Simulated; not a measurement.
# CoSe4Cr2Hg, a composed functional: a self-consistent calculation at fixed positions

Program: an electronic-structure code (development build), plane waves with its own PAW datasets. The cell is a known structure type with other elements put in, at an estimated volume. It was generated, and needn't be a real material.

## Input

Lengths are in Å, energies in eV and positions fractional. Keys for the starting density, mixing and convergence are left out.

```yaml
crystal:
  lattice:
    - [0.0, 5.71897793, 0.0]
    - [5.71897793, 0.0, 0.0]
    - [2.85948897, 2.85948897, -5.60138615]
  atoms:
    - { symbol: Co, position: [0.5, 0.5, 0.0] }
    - { symbol: Se, position: [0.3973, 0.3973, 0.7236] }
    - { symbol: Se, position: [0.6027, 0.1209, 0.2764] }
    - { symbol: Se, position: [0.8791, 0.8791, 0.7236] }
    - { symbol: Se, position: [0.1209, 0.6027, 0.2764] }
    - { symbol: Cr, position: [0.75, 0.25, 0.5] }
    - { symbol: Cr, position: [0.25, 0.75, 0.5] }
    - { symbol: Hg, position: [0.0, 0.0, 0.0] }
kpoints:
  mp_grid: { grid: [4, 4, 3], shift: [0.5, 0.5, 0.5] }
magnetization:
  spin_polarized: false
scf:
  occupations: { method: fermi_dirac }
  lower_state_search: "off"
hamiltonian:
  pseudopotentials: { kind: paw }
  xc: { exchange: r2scan, correlation: pbesol }
total_charge: 2
basis:
  ecutwfc: 500
```

## Result

- Free energy: -47703.7004 eV per cell, -5962.9626 eV per atom (its zero depends on the PAW datasets)
- Energy extrapolated to zero smearing: -47703.5432 eV per cell
- Valence electrons: 127
- k-points at the start of the run: 16
- Spin: not polarised

Electrons near each atom are the smooth valence density's integral over a sphere (radii in Å: Co 1.39, Se 1.40, Cr 1.40, Hg 1.40). The spheres may overlap, only waves up to 11 Å⁻¹ are summed, and the values aren't ionic charges.

| Atom | Electrons |
|---|---|
| Co 1 | 16.14 |
| Se 2 | 15.11 |
| Se 3 | 15.11 |
| Se 4 | 15.11 |
| Se 5 | 15.11 |
| Cr 6 | 13.20 |
| Cr 7 | 13.20 |
| Hg 8 | 18.51 |

Long-wave Fourier components of the smooth valence density, as its integral over the cell times exp(-iG·r), in electrons:

| h k l | d, Å | Re | Im |
|---|---|---|---|
| 0 0 1 | 5.601 | -1.11 | 0.00 |
| 0 1 0 | 5.094 | -0.42 | 0.00 |
| 0 1 1 | 5.094 | -0.42 | 0.00 |
| 1 0 0 | 5.094 | -0.42 | 0.00 |
| 1 0 1 | 5.094 | -0.42 | 0.00 |
| 1 1 1 | 4.044 | 7.67 | 0.00 |
| 1 -1 0 | 4.044 | 7.67 | 0.00 |
| 1 1 0 | 3.279 | 45.9 | 45.1 |
| 1 1 2 | 3.279 | 45.9 | -45.1 |
| 1 -1 1 | 3.279 | 45.9 | 45.1 |
| 1 -1 -1 | 3.279 | 45.9 | -45.1 |
| 0 1 -1 | 3.127 | 2.32 | 0.00 |
| 1 0 -1 | 3.127 | 2.32 | 0.00 |
| 0 1 2 | 3.127 | 2.32 | 0.00 |

This state isn't known to be the ground state.
